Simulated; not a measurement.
# U4Pd12, PBEsol: a self-consistent calculation at fixed positions

Program: an electronic-structure code (development build), plane waves with its own PAW datasets. The cell matches entry 2310208 of the Crystallography Open Database, at 1.002 times its volume per atom.

## Input

Lengths are in Å, energies in eV and positions fractional. Keys for the starting density, mixing and convergence are left out.

```yaml
crystal:
  lattice:
    - [5.77266443, 0.0, 0.0]
    - [-2.88633221, 4.99927349, 0.0]
    - [0.0, 0.0, 9.64612326]
  atoms:
    - { symbol: U, position: [0.3333, 0.6667, 0.25], spin: -2.0 }
    - { symbol: U, position: [0.6666, 0.3333, 0.75], spin: -2.0 }
    - { symbol: U, position: [0.0, 0.0, 0.0], spin: -2.0 }
    - { symbol: U, position: [0.0, 0.0, 0.5], spin: -2.0 }
    - { symbol: Pd, position: [0.5, 0.0, 0.0], spin: 1.0 }
    - { symbol: Pd, position: [0.5, 0.5, 0.5], spin: 1.0 }
    - { symbol: Pd, position: [0.0, 0.5, 0.0], spin: 1.0 }
    - { symbol: Pd, position: [0.5, 0.0, 0.5], spin: 1.0 }
    - { symbol: Pd, position: [0.5, 0.5, 0.0], spin: 1.0 }
    - { symbol: Pd, position: [0.0, 0.5, 0.5], spin: 1.0 }
    - { symbol: Pd, position: [0.833, 0.666, 0.25], spin: 1.0 }
    - { symbol: Pd, position: [0.167, 0.833, 0.75], spin: 1.0 }
    - { symbol: Pd, position: [0.334, 0.167, 0.25], spin: 1.0 }
    - { symbol: Pd, position: [0.167, 0.334, 0.75], spin: 1.0 }
    - { symbol: Pd, position: [0.833, 0.167, 0.25], spin: 1.0 }
    - { symbol: Pd, position: [0.666, 0.833, 0.75], spin: 1.0 }
  symmetry: { detect: false, time_reversal: true }
kpoints:
  mp_grid: { grid: [4, 4, 2], shift: [0.0, 0.0, 0.5] }
magnetization:
  spin_polarized: true
scf:
  occupations: { method: cold, width: 0.0183 }
  lower_state_search: "off"
hamiltonian:
  pseudopotentials: { kind: paw }
  xc: pbesol
basis:
  ecutwfc: 420
```

## Result

- Free energy: -138511.3918 eV per cell, -8656.9620 eV per atom (its zero depends on the PAW datasets)
- Energy extrapolated to zero smearing: -138511.3914 eV per cell
- Valence electrons: 272
- k-points at the start of the run: 16
- Spin: collinear

Electrons near each atom are the smooth valence density's integral over a sphere (radii in Å: U 1.40, Pd 1.40). The spheres may overlap, only waves up to 11 Å⁻¹ are summed, and the values aren't ionic charges. The spin moments are the program's own, from other spheres that don't overlap.

| Atom | Electrons | Spin moment, μB |
|---|---|---|
| U 1 | 11.03 | -1.93 |
| U 2 | 11.03 | -1.93 |
| U 3 | 11.02 | -1.84 |
| U 4 | 11.02 | -1.84 |
| Pd 5 | 17.41 | -0.02 |
| Pd 6 | 17.41 | -0.02 |
| Pd 7 | 17.41 | -0.02 |
| Pd 8 | 17.41 | -0.02 |
| Pd 9 | 17.41 | -0.02 |
| Pd 10 | 17.41 | -0.02 |
| Pd 11 | 17.41 | -0.02 |
| Pd 12 | 17.41 | -0.02 |
| Pd 13 | 17.41 | -0.02 |
| Pd 14 | 17.41 | -0.02 |
| Pd 15 | 17.41 | -0.02 |
| Pd 16 | 17.41 | -0.02 |

Long-wave Fourier components of the smooth valence density, as the integral over the cell of the density times exp(-iG·r), in electrons:

| h k l | d, Å | Re | Im |
|---|---|---|---|
| 1 0 0 | 4.999 | -5.73 | 0.00 |
| 1 -1 0 | 4.999 | -5.73 | 0.00 |
| 0 1 0 | 4.999 | -5.72 | 0.00 |
| 0 0 2 | 4.823 | -0.04 | 0.00 |
| 1 0 1 | 4.439 | 10.1 | 0.00 |
| 1 0 -1 | 4.439 | -10.1 | 0.00 |
| 1 -1 1 | 4.439 | -10.1 | 0.00 |
| 1 -1 -1 | 4.439 | 10.1 | 0.00 |
| 0 1 1 | 4.439 | -10.1 | 0.00 |
| 0 1 -1 | 4.439 | 10.1 | 0.00 |
| 1 0 2 | 3.471 | -18.3 | 0.00 |
| 1 0 -2 | 3.471 | -18.3 | 0.00 |
| 1 -1 2 | 3.471 | -18.3 | 0.00 |
| 1 -1 -2 | 3.471 | -18.3 | 0.00 |

This state isn't known to be the ground state. An open f shell has many self-consistent states, and a run often ends in a higher one.
